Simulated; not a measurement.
# Pt3In3La3, PBEsol: a self-consistent calculation at fixed positions

Program: an electronic-structure code (development build), plane waves with its own PAW datasets. The cell is a known structure type with other elements put in, then strained and with its atoms displaced. It was generated, and needn't be a real material.

## Input

Lengths are in Å, energies in eV and positions fractional. Keys for the starting density, mixing and convergence are left out.

```yaml
crystal:
  lattice:
    - [3.678427, 6.535575, -0.07671]
    - [-3.941481, 6.687449, 0.147944]
    - [-0.116199, 0.021272, 3.973517]
  atoms:
    - { symbol: Pt, position: [0.924463, 0.021899, 0.499933] }
    - { symbol: In, position: [0.225109, 0.739002, 0.988051] }
    - { symbol: In, position: [0.802331, 0.984047, 0.003551] }
    - { symbol: In, position: [0.96175, 0.258178, 0.987766] }
    - { symbol: La, position: [0.591298, 0.380452, 0.576422] }
    - { symbol: La, position: [0.413435, 0.973748, 0.47449] }
    - { symbol: La, position: [0.996439, 0.584621, 0.400157] }
    - { symbol: Pt, position: [0.342082, 0.332722, 0.045133] }
    - { symbol: Pt, position: [0.674801, 0.617017, 0.949872] }
kpoints:
  mp_grid: { grid: [3, 3, 5], shift: [0.0, 0.0, 0.5] }
magnetization:
  spin_polarized: false
scf:
  occupations: { method: gaussian, width: 0.2758 }
  lower_state_search: "off"
hamiltonian:
  pseudopotentials: { kind: paw }
  xc: pbesol
basis:
  ecutwfc: 420
```

## Result

- Free energy: -72215.3322 eV per cell, -8023.9258 eV per atom (its zero depends on the PAW datasets)
- Energy extrapolated to zero smearing: -72215.2397 eV per cell
- Valence electrons: 126
- k-points at the start of the run: 23
- Spin: not polarised

Electrons near each atom are the smooth valence density's integral over a sphere (radii in Å: Pt 1.40, In 1.40, La 1.40). The spheres may overlap, only waves up to 11 Å⁻¹ are summed, and the values aren't ionic charges.

| Atom | Electrons |
|---|---|
| Pt 1 | 17.59 |
| In 2 | 11.65 |
| In 3 | 12.32 |
| In 4 | 11.78 |
| La 5 | 8.56 |
| La 6 | 8.20 |
| La 7 | 8.39 |
| Pt 8 | 17.08 |
| Pt 9 | 17.16 |

Long-wave Fourier components of the smooth valence density, as its integral over the cell times exp(-iG·r), in electrons:

| h k l | d, Å | Re | Im |
|---|---|---|---|
| 0 1 0 | 6.707 | 0.62 | -4.40 |
| 1 1 0 | 6.607 | 13.9 | 6.73 |
| 1 0 0 | 6.482 | 8.65 | 10.9 |
| 0 0 1 | 3.968 | 24.2 | -0.08 |
| 1 2 0 | 3.878 | 22.4 | 11.7 |
| 1 -1 0 | 3.803 | 19.4 | 7.64 |
| 2 1 0 | 3.748 | 25.5 | 9.00 |
| 0 1 1 | 3.502 | -19.8 | -0.99 |
| 1 0 -1 | 3.455 | 0.74 | -0.05 |
| 1 1 1 | 3.416 | 2.49 | 4.05 |
| 1 1 -1 | 3.389 | -13.2 | -9.11 |
| 0 2 0 | 3.353 | 5.47 | -1.33 |
| 0 1 -1 | 3.334 | -14.6 | 1.64 |
| 1 0 1 | 3.318 | -13.4 | -6.50 |

This state isn't known to be the ground state.
